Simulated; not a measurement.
# Rh8B4, PBE: a self-consistent calculation at fixed positions

Program: an electronic-structure code (development build), plane waves with its own PAW datasets. The cell is strained, with displaced atoms. It was generated, and needn't be a real material.

## Input

Lengths are in Å, energies in eV and positions fractional. Keys for the starting density, mixing and convergence are left out.

```yaml
crystal:
  lattice:
    - [5.507795, 0.0336, 0.045493]
    - [0.024673, 3.987251, 0.044225]
    - [0.062448, 0.082671, 7.605653]
  atoms:
    - { symbol: Rh, position: [0.170344, 0.253292, 0.573663] }
    - { symbol: Rh, position: [0.3356, 0.7445, 0.074278] }
    - { symbol: Rh, position: [0.669051, 0.237514, 0.921595] }
    - { symbol: Rh, position: [0.841418, 0.762898, 0.425068] }
    - { symbol: Rh, position: [0.033232, 0.233128, 0.193696] }
    - { symbol: Rh, position: [0.476269, 0.740197, 0.68445] }
    - { symbol: Rh, position: [0.531108, 0.253914, 0.296701] }
    - { symbol: Rh, position: [0.970048, 0.756321, 0.784631] }
    - { symbol: B, position: [0.734658, 0.269477, 0.59175] }
    - { symbol: B, position: [0.762963, 0.733876, 0.09464] }
    - { symbol: B, position: [0.229692, 0.241583, 0.902747] }
    - { symbol: B, position: [0.271145, 0.743239, 0.402674] }
kpoints:
  mp_grid: { grid: [3, 5, 3], shift: [0.5, 0.5, 0.0] }
magnetization:
  spin_polarized: false
scf:
  occupations: { method: fermi_dirac }
  lower_state_search: "off"
hamiltonian:
  pseudopotentials: { kind: paw }
  xc: pbe
basis:
  ecutwfc: 420
```

## Result

- Free energy: -51843.9074 eV per cell, -4320.3256 eV per atom (its zero depends on the PAW datasets)
- Energy extrapolated to zero smearing: -51843.7092 eV per cell
- Valence electrons: 148
- k-points at the start of the run: 23
- Spin: not polarised

Electrons near each atom are the smooth valence density's integral over a sphere (radii in Å: Rh 1.40, B 1.15). The spheres may overlap, only waves up to 11 Å⁻¹ are summed, and the values aren't ionic charges.

| Atom | Electrons |
|---|---|
| Rh 1 | 16.16 |
| Rh 2 | 16.13 |
| Rh 3 | 16.10 |
| Rh 4 | 16.16 |
| Rh 5 | 16.05 |
| Rh 6 | 16.07 |
| Rh 7 | 16.04 |
| Rh 8 | 16.04 |
| B 9 | 2.39 |
| B 10 | 2.34 |
| B 11 | 2.34 |
| B 12 | 2.39 |

Long-wave Fourier components of the smooth valence density, as its integral over the cell times exp(-iG·r), in electrons:

| h k l | d, Å | Re | Im |
|---|---|---|---|
| 0 0 1 | 7.604 | -2.21 | 0.17 |
| 1 0 0 | 5.507 | 0.16 | 0.05 |
| 1 0 1 | 4.495 | -8.13 | 0.82 |
| 1 0 -1 | 4.426 | -5.91 | -0.54 |
| 0 1 0 | 3.986 | 1.70 | 0.04 |
| 0 0 2 | 3.802 | -7.95 | -4.58 |
| 0 1 1 | 3.563 | -19.1 | -3.60 |
| 0 1 -1 | 3.499 | 20.8 | -1.63 |
| 1 1 0 | 3.248 | 2.36 | 1.95 |
| 1 -1 0 | 3.211 | 3.14 | 1.33 |
| 1 0 2 | 3.153 | -32.0 | -1.10 |
| 1 0 -2 | 3.105 | 29.2 | -1.60 |
| 1 1 1 | 3.017 | 25.1 | -2.25 |
| 1 -1 -1 | 2.966 | -26.3 | 1.43 |

This state isn't known to be the ground state.
